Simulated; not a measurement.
# Mg3I8, a composed functional: a self-consistent calculation at fixed positions

Program: an electronic-structure code (development build), plane waves with its own PAW datasets. The cell is a crystal's, with a point defect. It was generated, and needn't be a real material.

## Input

Lengths are in Å, energies in eV and positions fractional. Keys for the starting density, mixing and convergence are left out.

```yaml
crystal:
  lattice:
    - [6.171132, 3.466879, -0.054829]
    - [-4.17703, 7.042777, 0.090443]
    - [4.046689, 0.011524, 6.79186]
  atoms:
    - { symbol: Mg, position: [0.02826, 0.992211, 0.995093] }
    - { symbol: Mg, position: [0.520282, 0.252699, 0.017538] }
    - { symbol: Mg, position: [0.488297, 0.745927, 0.982459] }
    - { symbol: I, position: [0.048035, 0.325151, 0.278652] }
    - { symbol: I, position: [0.064717, 0.813742, 0.243097] }
    - { symbol: I, position: [0.509066, 0.10865, 0.284504] }
    - { symbol: I, position: [0.529923, 0.55842, 0.244002] }
    - { symbol: I, position: [0.514608, 0.42344, 0.717983] }
    - { symbol: I, position: [0.452801, 0.936236, 0.747764] }
    - { symbol: I, position: [0.940533, 0.151267, 0.743796] }
    - { symbol: I, position: [0.968143, 0.67059, 0.728505] }
kpoints:
  mp_grid: { grid: [3, 3, 3], shift: [0.5, 0.5, 0.0] }
magnetization:
  spin_polarized: false
scf:
  occupations: { method: fermi_dirac }
  lower_state_search: "off"
hamiltonian:
  pseudopotentials: { kind: paw }
  xc: { exchange: pbe, correlation: lyp }
basis:
  ecutwfc: 420
```

## Result

- Free energy: -65851.5649 eV per cell, -5986.5059 eV per atom (its zero depends on the PAW datasets)
- Energy extrapolated to zero smearing: -65851.3938 eV per cell
- Valence electrons: 166
- k-points at the start of the run: 14
- Spin: not polarised

Electrons near each atom are the smooth valence density's integral over a sphere (radii in Å: Mg 1.40, I 1.40). The spheres may overlap, only waves up to 11 Å⁻¹ are summed, and the values aren't ionic charges.

| Atom | Electrons |
|---|---|
| Mg 1 | 8.79 |
| Mg 2 | 8.94 |
| Mg 3 | 8.82 |
| I 4 | 15.04 |
| I 5 | 15.11 |
| I 6 | 15.13 |
| I 7 | 15.11 |
| I 8 | 15.07 |
| I 9 | 15.16 |
| I 10 | 15.10 |
| I 11 | 15.04 |

Long-wave Fourier components of the smooth valence density, as its integral over the cell times exp(-iG·r), in electrons:

| h k l | d, Å | Re | Im |
|---|---|---|---|
| 0 1 0 | 7.888 | 7.40 | -3.46 |
| 0 0 1 | 6.840 | 16.3 | 0.44 |
| 1 0 0 | 6.324 | -11.1 | -2.39 |
| 1 0 1 | 6.247 | -19.1 | -0.14 |
| 0 1 -1 | 6.027 | 14.8 | -0.48 |
| 1 -1 1 | 5.286 | 6.40 | -3.37 |
| 1 1 0 | 5.193 | 17.3 | 0.00 |
| 1 -1 0 | 4.710 | 3.93 | -13.3 |
| 0 1 1 | 4.595 | 4.52 | 10.5 |
| 1 1 1 | 4.583 | 17.3 | -0.56 |
| 0 2 0 | 3.944 | -7.00 | -3.94 |
| 0 2 -1 | 3.897 | -9.23 | -7.92 |
| 1 0 -1 | 3.860 | 2.99 | -2.39 |
| 1 0 2 | 3.807 | -3.94 | 0.49 |

This state isn't known to be the ground state.
